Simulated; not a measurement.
# Li2MnTeO6, revPBE +U: a self-consistent calculation at fixed positions

Program: an electronic-structure code (development build), plane waves with its own PAW datasets. The cell is a known structure type with other elements put in, at an estimated volume. It was generated, and needn't be a real material.

## Input

Lengths are in Å, energies in eV and positions fractional. Keys for the starting density, mixing and convergence are left out.

```yaml
crystal:
  lattice:
    - [5.106716, 0.0, 0.0]
    - [-2.553358, 4.422552, 0.0]
    - [-2.553358, 1.474184, 4.557408]
  atoms:
    - { symbol: Li, position: [0.29, 0.71, 0.87] }
    - { symbol: Li, position: [0.76, 0.24, 0.28] }
    - { symbol: Mn, position: [0.993, 0.007, 0.979] }
    - { symbol: Te, position: [0.5, 0.5, 0.5] }
    - { symbol: O, position: [0.126, 0.278, 0.231] }
    - { symbol: O, position: [0.722, 0.617, 0.231] }
    - { symbol: O, position: [0.383, 0.874, 0.231] }
    - { symbol: O, position: [0.228, 0.386, 0.728] }
    - { symbol: O, position: [0.614, 0.114, 0.728] }
    - { symbol: O, position: [0.886, 0.772, 0.728] }
kpoints:
  mp_grid: { grid: [4, 4, 4], shift: [0.0, 0.0, 0.5] }
magnetization:
  spin_polarized: true
scf:
  occupations: { method: fermi_dirac }
hamiltonian:
  pseudopotentials: { kind: paw }
  xc: revpbe
  hubbard:
    projectors: all-electron-ortho-atomic
    sites:
      - { species: Mn, l: d, u_eff: 5.04 }
      - { species: O, l: p, u_eff: 2.38 }
    v: [{ species: [Mn, O], l: [d, p], v: 1.55, r_cut: 2.332 }]
basis:
  ecutwfc: 420
```

## Result

- Free energy: -14704.0420 eV per cell, -1470.4042 eV per atom (its zero depends on the PAW datasets)
- Energy extrapolated to zero smearing: -14704.0419 eV per cell
- Valence electrons: 73
- k-points at the start of the run: 32 (the crystal's symmetry wasn't imposed)
- Spin: collinear
- Total spin moment of the cell: about 3.0 μB

Electrons near each atom are the smooth valence density's integral over a sphere (radii in Å: Li 1.40, Mn 1.40, Te 1.40, O 0.95). The spheres may overlap, only waves up to 11 Å⁻¹ are summed, and the values aren't ionic charges. The spin moments are the program's own, from other spheres that don't overlap.

| Atom | Electrons | Spin moment, μB |
|---|---|---|
| Li 1 | 3.55 | 0.00 |
| Li 2 | 3.59 | 0.00 |
| Mn 3 | 14.80 | 2.88 |
| Te 4 | 14.86 | 0.01 |
| O 5 | 5.74 | -0.06 |
| O 6 | 5.74 | -0.06 |
| O 7 | 5.74 | -0.06 |
| O 8 | 5.73 | -0.04 |
| O 9 | 5.73 | -0.04 |
| O 10 | 5.73 | -0.04 |

Long-wave Fourier components of the smooth valence density, as its integral over the cell times exp(-iG·r), in electrons:

| h k l | d, Å | Re | Im |
|---|---|---|---|
| 0 0 1 | 4.557 | 1.04 | 0.90 |
| 0 1 0 | 4.208 | -0.36 | -0.15 |
| 1 0 0 | 4.208 | -0.36 | 0.15 |
| 1 -1 -1 | 4.208 | -0.36 | -0.15 |
| 0 1 1 | 3.713 | 21.2 | 4.49 |
| 1 0 -1 | 3.713 | 21.2 | -4.49 |
| 1 -1 0 | 3.713 | 21.2 | 4.49 |
| 0 1 -1 | 2.704 | 17.0 | -0.78 |
| 1 -1 -2 | 2.704 | 17.0 | -0.78 |
| 1 0 1 | 2.704 | 17.0 | 0.78 |
| 1 1 0 | 2.553 | 9.10 | 0.28 |
| 1 -2 -1 | 2.553 | 9.10 | 0.28 |
| 2 -1 -1 | 2.553 | 9.10 | -0.28 |
| 0 1 2 | 2.326 | 0.35 | 2.73 |

This state isn't known to be the ground state.
